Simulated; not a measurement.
# Ce12Ru4, r2SCAN: a self-consistent calculation at fixed positions

Program: an electronic-structure code (development build), plane waves with its own PAW datasets. The cell is strained, with displaced atoms. It was generated, and needn't be a real material.

## Input

Lengths are in Å, energies in eV and positions fractional. Keys for the starting density, mixing and convergence are left out.

```yaml
crystal:
  lattice:
    - [7.35346735, -0.16203827, -0.06235113]
    - [-0.22068261, 9.89532794, 0.02525301]
    - [-0.05526538, 0.01643506, 6.67361797]
  atoms:
    - { symbol: Ce, position: [0.17452533, 0.06492268, 0.66830212] }
    - { symbol: Ce, position: [0.32566511, 0.93508459, 0.1646737] }
    - { symbol: Ce, position: [0.67077281, 0.43545298, 0.82785219] }
    - { symbol: Ce, position: [0.82777163, 0.565942, 0.33255755] }
    - { symbol: Ce, position: [0.82355858, 0.93399819, 0.32919582] }
    - { symbol: Ce, position: [0.67063839, 0.06557122, 0.8317046] }
    - { symbol: Ce, position: [0.32924768, 0.5658117, 0.16864851] }
    - { symbol: Ce, position: [0.17054053, 0.43457304, 0.66517207] }
    - { symbol: Ce, position: [0.04516866, 0.25205352, 0.14647366] }
    - { symbol: Ce, position: [0.45219297, 0.75063539, 0.6475862] }
    - { symbol: Ce, position: [0.54890463, 0.25186072, 0.34900588] }
    - { symbol: Ce, position: [0.95215631, 0.74959677, 0.85241489] }
    - { symbol: Ru, position: [0.36926182, 0.25166161, 0.96862885] }
    - { symbol: Ru, position: [0.12699676, 0.74955154, 0.46624397] }
    - { symbol: Ru, position: [0.87006486, 0.24822885, 0.53418664] }
    - { symbol: Ru, position: [0.63262953, 0.75006177, 0.03318792] }
kpoints:
  mp_grid: { grid: [3, 2, 3], shift: [0.0, 0.0, 0.5] }
magnetization:
  spin_polarized: false
scf:
  occupations: { method: fermi_dirac, width: 0.024 }
  lower_state_search: standard
hamiltonian:
  pseudopotentials: { kind: paw }
  xc: r2scan
basis:
  ecutwfc: 500
```

## Result

- Free energy: -102639.5354 eV per cell, -6414.9710 eV per atom (its zero depends on the PAW datasets)
- Energy extrapolated to zero smearing: -102639.4765 eV per cell
- Valence electrons: 208
- k-points at the start of the run: 10
- Spin: not polarised

Electrons near each atom are the smooth valence density's integral over a sphere (radii in Å: Ce 1.40, Ru 1.40). The spheres may overlap, only waves up to 11 Å⁻¹ are summed, and the values aren't ionic charges.

| Atom | Electrons |
|---|---|
| Ce 1 | 9.29 |
| Ce 2 | 9.29 |
| Ce 3 | 9.29 |
| Ce 4 | 9.31 |
| Ce 5 | 9.30 |
| Ce 6 | 9.29 |
| Ce 7 | 9.29 |
| Ce 8 | 9.30 |
| Ce 9 | 9.38 |
| Ce 10 | 9.40 |
| Ce 11 | 9.41 |
| Ce 12 | 9.39 |
| Ru 13 | 15.20 |
| Ru 14 | 15.19 |
| Ru 15 | 15.20 |
| Ru 16 | 15.21 |

Long-wave Fourier components of the smooth valence density, as its integral over the cell times exp(-iG·r), in electrons:

| h k l | d, Å | Re | Im |
|---|---|---|---|
| 0 1 0 | 9.888 | -0.27 | 0.14 |
| 1 0 0 | 7.347 | 0.10 | 0.53 |
| 0 0 1 | 6.673 | 0.17 | -0.14 |
| 1 -1 0 | 6.027 | 0.22 | -0.18 |
| 1 1 0 | 5.776 | -0.45 | 0.37 |
| 0 1 1 | 5.543 | 7.87 | 0.14 |
| 0 1 -1 | 5.520 | -7.19 | -0.22 |
| 1 0 -1 | 4.981 | -32.2 | -0.19 |
| 0 2 0 | 4.944 | -41.3 | 0.25 |
| 1 0 1 | 4.899 | -31.7 | -0.17 |
| 1 -1 -1 | 4.509 | 31.4 | 0.14 |
| 1 -1 1 | 4.437 | 31.3 | -0.31 |
| 1 1 -1 | 4.390 | -31.5 | -0.05 |
| 1 1 1 | 4.345 | -30.2 | 0.07 |

This state isn't known to be the ground state.
